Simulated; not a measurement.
# Fe2Se2, LDA with spin-orbit coupling: a self-consistent calculation at fixed positions

Program: an electronic-structure code (development build), plane waves with its own PAW datasets. The cell is a crystal's, with a point defect. It was generated, and needn't be a real material.

## Input

Lengths are in Å, energies in eV and positions fractional. Keys for the starting density, mixing and convergence are left out.

```yaml
crystal:
  lattice:
    - [3.754391, 0.016978, -0.00785]
    - [0.016978, 3.817982, -0.01116]
    - [-0.011505, -0.016357, 5.581161]
  atoms:
    - { symbol: Fe, position: [0.039142, 0.05627, 0.99444], spin: 4, spin_axis: [-0.00206, -0.00293, 0.99999] }
    - { symbol: Se, position: [0.543524, 0.477922, 0.976413] }
    - { symbol: Se, position: [0.970245, 0.49611, 0.18911] }
    - { symbol: Fe, position: [0.494684, 0.007109, 0.762819], spin: 4, spin_axis: [-0.00206, -0.00293, 0.99999] }
kpoints:
  mp_grid: { grid: [5, 5, 3], shift: [0.0, 0.0, 0.5] }
magnetization:
  noncollinear: true
  spin_orbit: true
scf:
  occupations: { method: gaussian, width: 0.0782 }
hamiltonian:
  pseudopotentials: { kind: paw_fr }
  xc: lda
basis:
  ecutwfc: 420
```

## Result

- Free energy: -19600.8487 eV per cell, -4900.2122 eV per atom (its zero depends on the PAW datasets)
- Energy extrapolated to zero smearing: -19600.8419 eV per cell
- Valence electrons: 64
- k-points at the start of the run: 75
- Spin: spinor wavefunctions
- Total spin moment of the cell: about (1.3, 3.6, -0.5) μB

Electrons near each atom are the smooth valence density's integral over a sphere (radii in Å: Fe 1.40, Se 1.40). The spheres may overlap, only waves up to 11 Å⁻¹ are summed, and the values aren't ionic charges. The spin moments are the program's own, under a smooth weight round each atom that overlaps its neighbours', so an atom can show some of a neighbour's spin and they needn't add up to the total.

| Atom | Electrons | Spin moment (x, y, z), μB |
|---|---|---|
| Fe 1 | 16.63 | 0.46, 1.33, -0.17 |
| Se 2 | 16.06 | 0.01, 0.04, -0.01 |
| Se 3 | 16.05 | 0.02, 0.06, -0.01 |
| Fe 4 | 15.98 | 0.73, 2.04, -0.27 |

Long-wave Fourier components of the smooth valence density, as the integral over the cell of the density times exp(-iG·r), in electrons:

| h k l | d, Å | Re | Im |
|---|---|---|---|
| 0 0 1 | 5.581 | 34.7 | 3.88 |
| 0 1 0 | 3.818 | 0.39 | -7.09 |
| 1 0 0 | 3.754 | 0.04 | 2.05 |
| 0 1 -1 | 3.160 | -3.62 | -26.6 |
| 0 1 1 | 3.143 | -2.27 | 15.0 |
| 1 0 -1 | 3.121 | 1.85 | 23.8 |
| 1 0 1 | 3.109 | 5.77 | -22.1 |
| 0 0 2 | 2.791 | 2.54 | -1.46 |
| 1 1 0 | 2.689 | -1.71 | -9.49 |
| 1 -1 0 | 2.665 | -0.68 | -5.30 |
| 1 1 -1 | 2.429 | 14.6 | -7.79 |
| 1 1 1 | 2.416 | 11.4 | -7.45 |
| 1 -1 1 | 2.406 | 13.8 | -2.95 |
| 1 -1 -1 | 2.404 | 14.0 | -3.38 |

This state isn't known to be the ground state.
